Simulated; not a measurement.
# CdRh5, PBEsol: a self-consistent calculation at fixed positions

Program: an electronic-structure code (development build), plane waves with its own PAW datasets. The cell is a known structure type with other elements put in, at an estimated volume. It was generated, and needn't be a real material.

## Input

Lengths are in Å, energies in eV and positions fractional. Keys for the starting density, mixing and convergence are left out.

```yaml
crystal:
  lattice:
    - [2.55943, 4.433059, 0.0]
    - [-2.55943, 4.433059, 0.0]
    - [0.0, 0.0, 4.19712]
  atoms:
    - { symbol: Cd, position: [0.0, 0.0, 0.0] }
    - { symbol: Rh, position: [0.5, 0.5, 0.5] }
    - { symbol: Rh, position: [0.5, 0.0, 0.5] }
    - { symbol: Rh, position: [0.0, 0.5, 0.5] }
    - { symbol: Rh, position: [0.3333, 0.3334, 0.0] }
    - { symbol: Rh, position: [0.6666, 0.6667, 0.0] }
kpoints:
  mp_grid: { grid: [4, 4, 4], shift: [0.0, 0.0, 0.5] }
magnetization:
  spin_polarized: false
scf:
  occupations: { method: fermi_dirac }
  lower_state_search: "off"
hamiltonian:
  pseudopotentials: { kind: paw }
  xc: pbesol
basis:
  ecutwfc: 420
```

## Result

- Free energy: -39875.6768 eV per cell, -6645.9461 eV per atom (its zero depends on the PAW datasets)
- Energy extrapolated to zero smearing: -39875.5316 eV per cell
- Valence electrons: 105
- k-points at the start of the run: 14
- Spin: not polarised

Electrons near each atom are the smooth valence density's integral over a sphere (radii in Å: Cd 1.40, Rh 1.40). The spheres may overlap, only waves up to 11 Å⁻¹ are summed, and the values aren't ionic charges.

| Atom | Electrons |
|---|---|
| Cd 1 | 18.64 |
| Rh 2 | 16.53 |
| Rh 3 | 16.53 |
| Rh 4 | 16.53 |
| Rh 5 | 16.45 |
| Rh 6 | 16.45 |

Long-wave Fourier components of the smooth valence density, as its integral over the cell times exp(-iG·r), in electrons:

| h k l | d, Å | Re | Im |
|---|---|---|---|
| 0 1 0 | 4.433 | -10.7 | 0.00 |
| 1 0 0 | 4.433 | -10.7 | 0.00 |
| 1 1 0 | 4.433 | -10.7 | 0.00 |
| 0 0 1 | 4.197 | 2.83 | 0.00 |
| 0 1 1 | 3.048 | 13.5 | 0.00 |
| 0 1 -1 | 3.048 | 13.5 | 0.00 |
| 1 0 1 | 3.048 | 13.5 | 0.00 |
| 1 0 -1 | 3.048 | 13.5 | 0.00 |
| 1 1 1 | 3.048 | 13.5 | 0.00 |
| 1 1 -1 | 3.048 | 13.5 | 0.00 |
| 1 -1 0 | 2.559 | 21.0 | 0.01 |
| 1 2 0 | 2.559 | 21.0 | -0.01 |
| 2 1 0 | 2.559 | 21.0 | 0.01 |
| 0 2 0 | 2.216 | 25.8 | 0.00 |

This state isn't known to be the ground state.
